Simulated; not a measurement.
# RbBH4, PBE: a self-consistent calculation at fixed positions

Program: an electronic-structure code (development build), plane waves with its own PAW datasets. The cell is strained, with displaced atoms. It was generated, and needn't be a real material.

## Input

Lengths are in Å, energies in eV and positions fractional. Keys for the starting density, mixing and convergence are left out.

```yaml
crystal:
  lattice:
    - [2.78345, 2.71498, 0.013745]
    - [2.701809, -2.629625, -0.043143]
    - [0.021413, -0.043321, -3.975758]
  atoms:
    - { symbol: Rb, position: [0.003466, 0.994848, 0.99867] }
    - { symbol: B, position: [0.503096, 0.497149, 0.504232] }
    - { symbol: H, position: [0.505171, 0.25888, 0.674984] }
    - { symbol: H, position: [0.500799, 0.742275, 0.675987] }
    - { symbol: H, position: [0.259628, 0.498094, 0.319229] }
    - { symbol: H, position: [0.742324, 0.500177, 0.323059] }
kpoints:
  mp_grid: { grid: [5, 5, 5], shift: [0.5, 0.5, 0.0] }
magnetization:
  spin_polarized: false
scf:
  occupations: { method: methfessel_paxton, width: 0.0608 }
  lower_state_search: "off"
hamiltonian:
  pseudopotentials: { kind: paw }
  xc: pbe
basis:
  ecutwfc: 420
```

## Result

- Free energy: -3488.0244 eV per cell, -581.3374 eV per atom (its zero depends on the PAW datasets)
- Energy extrapolated to zero smearing: -3488.0244 eV per cell
- Valence electrons: 16
- k-points at the start of the run: 63
- Spin: not polarised

Electrons near each atom are the smooth valence density's integral over a sphere (radii in Å: Rb 1.40, B 1.15, H 0.66). The spheres may overlap, only waves up to 11 Å⁻¹ are summed, and the values aren't ionic charges.

| Atom | Electrons |
|---|---|
| Rb 1 | 7.52 |
| B 2 | 3.88 |
| H 3 | 0.88 |
| H 4 | 0.84 |
| H 5 | 0.82 |
| H 6 | 0.82 |

Long-wave Fourier components of the smooth valence density, as its integral over the cell times exp(-iG·r), in electrons:

| h k l | d, Å | Re | Im |
|---|---|---|---|
| 0 0 1 | 3.975 | 1.99 | 0.09 |
| 1 0 0 | 3.887 | 1.67 | -0.05 |
| 0 1 0 | 3.768 | 1.61 | 0.13 |
| 1 0 -1 | 2.790 | 5.78 | 1.05 |
| 1 0 1 | 2.768 | 5.65 | -1.31 |
| 0 1 1 | 2.767 | 5.65 | 1.33 |
| 1 1 0 | 2.741 | 5.17 | 0.04 |
| 0 1 -1 | 2.704 | 5.46 | -1.00 |
| 1 -1 0 | 2.671 | 4.92 | -0.24 |
| 1 1 1 | 2.269 | 1.75 | 0.10 |
| 1 1 -1 | 2.245 | 1.71 | -0.04 |
| 1 -1 -1 | 2.240 | 1.70 | -0.11 |
| 1 -1 1 | 2.195 | 1.66 | -0.06 |
| 0 0 2 | 1.987 | 1.23 | -0.04 |

This state isn't known to be the ground state.
